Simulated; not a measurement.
# MgCl2O2H4, a composed functional: a self-consistent calculation at fixed positions

Program: an electronic-structure code (development build), plane waves with its own PAW datasets. The cell is a slab in vacuum. It was generated, and needn't be a real material.

## Input

Lengths are in Å, energies in eV and positions fractional. Keys for the starting density, mixing and convergence are left out.

```yaml
crystal:
  lattice:
    - [5.697441, 0.0, 0.0]
    - [1.40407, -8.437659, 0.0]
    - [0.0, 0.0, 19.06093592]
  atoms:
    - { symbol: Mg, position: [0.985376, 0.321668, 0.55406177] }
    - { symbol: Cl, position: [0.220553, 0.033391, 0.5374172] }
    - { symbol: Cl, position: [0.755516, 0.254651, 0.44593823] }
    - { symbol: O, position: [0.220103, 0.397287, 0.50268036] }
    - { symbol: O, position: [0.750033, 0.911785, 0.48984519] }
    - { symbol: H, position: [0.375951, 0.352731, 0.48378967] }
    - { symbol: H, position: [0.218793, 0.500065, 0.47705135] }
    - { symbol: H, position: [0.583268, 0.959351, 0.50673354] }
    - { symbol: H, position: [0.752086, 0.801636, 0.51194631] }
kpoints:
  mp_grid: { grid: [3, 2, 1], shift: [0.5, 0.5, 0.0] }
magnetization:
  spin_polarized: false
scf:
  occupations: { method: gaussian, width: 0.2686 }
  lower_state_search: "off"
hamiltonian:
  pseudopotentials: { kind: paw }
  xc: { exchange: { pbe: 0.83, rpbe: 0.17 }, correlation: pbe }
efield:
  axis: 3
  dipole_correction: true
basis:
  ecutwfc: 420
```

## Result

- Free energy: -5286.0226 eV per cell, -587.3358 eV per atom (its zero depends on the PAW datasets)
- Energy extrapolated to zero smearing: -5286.0216 eV per cell
- Valence electrons: 40
- k-points at the start of the run: 3
- Spin: not polarised

Electrons near each atom are the smooth valence density's integral over a sphere (radii in Å: Mg 1.40, Cl 1.28, O 0.95, H 0.66). The spheres may overlap, only waves up to 11 Å⁻¹ are summed, and the values aren't ionic charges.

| Atom | Electrons |
|---|---|
| Mg 1 | 9.04 |
| Cl 2 | 6.15 |
| Cl 3 | 6.13 |
| O 4 | 6.02 |
| O 5 | 5.84 |
| H 6 | 1.01 |
| H 7 | 0.94 |
| H 8 | 0.93 |
| H 9 | 0.92 |

Long-wave Fourier components of the smooth valence density, as its integral over the cell times exp(-iG·r), in electrons:

| h k l | d, Å | Re | Im |
|---|---|---|---|
| 0 0 1 | 19.061 | -38.3 | 1.97 |
| 0 0 2 | 9.530 | 33.6 | -3.71 |
| 0 1 0 | 8.438 | 2.86 | -16.2 |
| 0 1 1 | 7.715 | -1.86 | 15.3 |
| 0 1 -1 | 7.715 | -3.67 | 14.9 |
| 0 0 3 | 6.354 | -27.0 | 5.05 |
| 0 1 2 | 6.317 | 0.72 | -12.6 |
| 0 1 -2 | 6.317 | 4.36 | -11.9 |
| 1 0 0 | 5.620 | 9.69 | 0.87 |
| 1 0 1 | 5.391 | -5.74 | 2.22 |
| 1 0 -1 | 5.391 | -12.5 | -3.57 |
| 1 1 0 | 5.078 | -6.02 | -3.51 |
| 0 1 3 | 5.076 | 0.46 | 8.40 |
| 0 1 -3 | 5.076 | -4.98 | 7.85 |

This state isn't known to be the ground state.
